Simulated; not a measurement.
# Sb2In3, a composed functional: a self-consistent calculation at fixed positions

Program: an electronic-structure code (development build), plane waves with its own PAW datasets. The cell is a known structure type with other elements put in, at an estimated volume. It was generated, and needn't be a real material.

## Input

Lengths are in Å, energies in eV and positions fractional. Keys for the starting density, mixing and convergence are left out.

```yaml
crystal:
  lattice:
    - [4.100881, 0.0, 0.0]
    - [-2.050441, 3.551469, 0.0]
    - [-2.050441, 1.183823, 9.63627]
  atoms:
    - { symbol: Sb, position: [0.6, 0.4, 0.8] }
    - { symbol: Sb, position: [0.4, 0.6, 0.2] }
    - { symbol: In, position: [0.789, 0.211, 0.367] }
    - { symbol: In, position: [0.211, 0.789, 0.633] }
    - { symbol: In, position: [0.0, 0.0, 0.0] }
kpoints:
  mp_grid: { grid: [3, 3, 1], shift: [0, 0, 0] }
magnetization:
  spin_polarized: false
scf:
  occupations: { method: fermi_dirac }
hamiltonian:
  pseudopotentials: { kind: paw }
  xc: { exchange: pbesol, correlation: pbesol, exx: { coeff: 0.339 } }
basis:
  ecutwfc: 420
```

## Result

The hybrid ran on the mesh above. Its free energy and density were then corrected to a 5×5×2 mesh, by adding the change that a PBEsol run showed between the two meshes.

- Free energy: -29556.1335 eV per cell, -5911.2267 eV per atom (its zero depends on the PAW datasets)
- Valence electrons: 69
- k-points at the start of the run: 4
- Spin: not polarised

Electrons near each atom are the smooth valence density's integral over a sphere (radii in Å: Sb 1.40, In 1.40). The spheres may overlap, only waves up to 11 Å⁻¹ are summed, and the values aren't ionic charges.

| Atom | Electrons |
|---|---|
| Sb 1 | 13.17 |
| Sb 2 | 13.17 |
| In 3 | 11.40 |
| In 4 | 11.40 |
| In 5 | 11.37 |

Long-wave Fourier components of the smooth valence density, as its integral over the cell times exp(-iG·r), in electrons:

| h k l | d, Å | Re | Im |
|---|---|---|---|
| 0 0 1 | 9.636 | 4.54 | 0.00 |
| 0 0 2 | 4.818 | -11.1 | 0.00 |
| 0 1 0 | 3.525 | -3.55 | 0.00 |
| 1 0 0 | 3.525 | -3.55 | 0.00 |
| 1 -1 -1 | 3.525 | -3.50 | 0.00 |
| 0 1 1 | 3.449 | -0.33 | 0.00 |
| 1 0 -1 | 3.449 | -0.33 | 0.00 |
| 1 -1 0 | 3.449 | -0.35 | 0.00 |
| 0 0 3 | 3.212 | 5.57 | 0.00 |
| 0 1 -1 | 3.187 | 1.67 | 0.00 |
| 1 0 1 | 3.187 | 1.67 | 0.00 |
| 1 -1 -2 | 3.187 | 1.68 | 0.00 |
| 0 1 2 | 3.026 | 39.7 | 0.00 |
| 1 -1 1 | 3.026 | 39.7 | 0.00 |

This state isn't known to be the ground state.
